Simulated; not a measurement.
# Eu2F4, r2SCAN +U: a self-consistent calculation at fixed positions

Program: an electronic-structure code (development build), plane waves with its own PAW datasets. The cell is a known structure type with other elements put in, at an estimated volume. It was generated, and needn't be a real material.

## Input

Lengths are in Å, energies in eV and positions fractional. Keys for the starting density, mixing and convergence are left out.

```yaml
crystal:
  lattice:
    - [2.94426478, 2.94426478, 0.0]
    - [-2.94426478, 2.94426478, 0.0]
    - [0.0, 0.0, 5.88852956]
  atoms:
    - { symbol: Eu, position: [0.0, 0.0, 0.0], spin: 7.0 }
    - { symbol: Eu, position: [0.5, 0.5, 0.5], spin: 7.0 }
    - { symbol: F, position: [0.5, 0.0, 0.25] }
    - { symbol: F, position: [0.0, 0.5, 0.75] }
    - { symbol: F, position: [0.5, 0.0, 0.75] }
    - { symbol: F, position: [0.0, 0.5, 0.25] }
kpoints:
  mp_grid: { grid: [4, 4, 3], shift: [0.0, 0.0, 0.0] }
magnetization:
  spin_polarized: true
scf:
  occupations: { method: fermi_dirac, width: 0.0532 }
hamiltonian:
  pseudopotentials: { kind: paw }
  xc: r2scan
  hubbard:
    projectors: all-electron-ortho-atomic
    sites: [{ species: Eu, l: f, u_eff: 4.19 }]
basis:
  ecutwfc: 500
```

## Result

- Free energy: -20812.2143 eV per cell, -3468.7024 eV per atom (its zero depends on the PAW datasets)
- Energy extrapolated to zero smearing: -20812.2143 eV per cell
- Valence electrons: 62
- k-points at the start of the run: 12
- Spin: collinear
- Total spin moment of the cell: about 14.0 μB

Electrons near each atom are the smooth valence density's integral over a sphere (radii in Å: Eu 1.40, F 0.96). The spheres may overlap, only waves up to 11 Å⁻¹ are summed, and the values aren't ionic charges. The spin moments are the program's own, from other spheres that don't overlap.

| Atom | Electrons | Spin moment, μB |
|---|---|---|
| Eu 1 | 14.83 | 6.83 |
| Eu 2 | 14.83 | 6.83 |
| F 3 | 6.74 | -0.01 |
| F 4 | 6.74 | -0.01 |
| F 5 | 6.74 | -0.01 |
| F 6 | 6.74 | -0.01 |

Long-wave Fourier components of the smooth valence density, as its integral over the cell times exp(-iG·r), in electrons:

| h k l | d, Å | Re | Im |
|---|---|---|---|
| 1 0 1 | 3.400 | 21.8 | 0.00 |
| 1 0 -1 | 3.400 | 21.8 | 0.00 |
| 0 1 1 | 3.400 | 21.8 | 0.00 |
| 0 1 -1 | 3.400 | 21.8 | 0.00 |
| 0 0 2 | 2.944 | -2.63 | 0.00 |
| 1 1 0 | 2.944 | -2.63 | 0.00 |
| 1 -1 0 | 2.944 | -2.63 | 0.00 |
| 2 0 0 | 2.082 | 29.8 | 0.00 |
| 0 2 0 | 2.082 | 29.8 | 0.00 |
| 1 1 2 | 2.082 | 29.8 | 0.00 |
| 1 1 -2 | 2.082 | 29.8 | 0.00 |
| 1 -1 2 | 2.082 | 29.8 | 0.00 |
| 1 -1 -2 | 2.082 | 29.8 | 0.00 |
| 2 -1 1 | 1.776 | 9.88 | 0.00 |

This state isn't known to be the ground state.
